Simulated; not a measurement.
# MgCuK2Te2, PBEsol with spin-orbit coupling: a self-consistent calculation at fixed positions

Program: an electronic-structure code (development build), plane waves with its own PAW datasets. The cell is a crystal's, with a point defect. It was generated, and needn't be a real material.

## Input

Lengths are in Å, energies in eV and positions fractional. Keys for the starting density, mixing and convergence are left out.

```yaml
crystal:
  lattice:
    - [2.114992, 3.909695, 0.020254]
    - [-2.145396, 3.927248, -0.080777]
    - [0.225395, -0.077956, 9.97523]
  atoms:
    - { symbol: Mg, position: [0.293557, 0.437815, 0.772052] }
    - { symbol: Cu, position: [0.672493, 0.619052, 0.249822], spin: 1, spin_axis: [0.02259, -0.00781, 0.99971] }
    - { symbol: K, position: [0.956716, 0.013398, 0.976846] }
    - { symbol: K, position: [0.995169, 0.101315, 0.504522] }
    - { symbol: Te, position: [0.302199, 0.327251, 0.242723] }
    - { symbol: Te, position: [0.70031, 0.658146, 0.736598] }
kpoints:
  mp_grid: { grid: [5, 5, 2], shift: [0.0, 0.0, 0.0] }
magnetization:
  noncollinear: true
  spin_orbit: true
scf:
  occupations: { method: fermi_dirac }
hamiltonian:
  pseudopotentials: { kind: paw_fr }
  xc: pbesol
basis:
  ecutwfc: 420
```

## Result

- Free energy: -25342.6353 eV per cell, -4223.7726 eV per atom (its zero depends on the PAW datasets)
- Energy extrapolated to zero smearing: -25342.5997 eV per cell
- Valence electrons: 79
- k-points at the start of the run: 50
- Spin: spinor wavefunctions
- Total spin moment of the cell: about (0.0, 0.0, -0.7) μB

Electrons near each atom are the smooth valence density's integral over a sphere (radii in Å: Mg 1.40, Cu 1.40, K 1.40, Te 1.40). The spheres may overlap, only waves up to 11 Å⁻¹ are summed, and the values aren't ionic charges. The spin moments are the program's own, under a smooth weight round each atom that overlaps its neighbours', so an atom can show some of a neighbour's spin and they needn't add up to the total.

| Atom | Electrons | Spin moment (x, y, z), μB |
|---|---|---|
| Mg 1 | 9.40 | 0.00, 0.00, -0.11 |
| Cu 2 | 18.59 | 0.00, 0.00, 0.00 |
| K 3 | 7.90 | 0.00, 0.00, -0.04 |
| K 4 | 7.89 | 0.00, 0.00, -0.02 |
| Te 5 | 14.26 | 0.00, 0.00, 0.00 |
| Te 6 | 14.43 | 0.00, 0.00, -0.02 |

Long-wave Fourier components of the smooth valence density, as its integral over the cell times exp(-iG·r), in electrons:

| h k l | d, Å | Re | Im |
|---|---|---|---|
| 0 0 1 | 9.966 | 0.69 | -7.68 |
| 0 0 2 | 4.983 | -37.3 | 0.57 |
| 1 1 0 | 3.918 | -9.13 | -10.6 |
| 0 1 0 | 3.752 | -19.4 | 3.26 |
| 1 0 0 | 3.729 | -4.77 | 8.41 |
| 1 1 -1 | 3.666 | 7.31 | 1.81 |
| 1 1 1 | 3.628 | -5.39 | 11.3 |
| 0 1 -1 | 3.569 | 5.25 | -3.21 |
| 1 0 1 | 3.531 | -0.06 | 5.40 |
| 0 1 1 | 3.457 | -4.39 | 5.82 |
| 1 0 -1 | 3.455 | -1.04 | -7.31 |
| 0 0 3 | 3.322 | -2.35 | 11.4 |
| 1 1 -2 | 3.103 | 29.5 | 3.27 |
| 0 1 -2 | 3.069 | 34.5 | -11.1 |

This state isn't known to be the ground state.
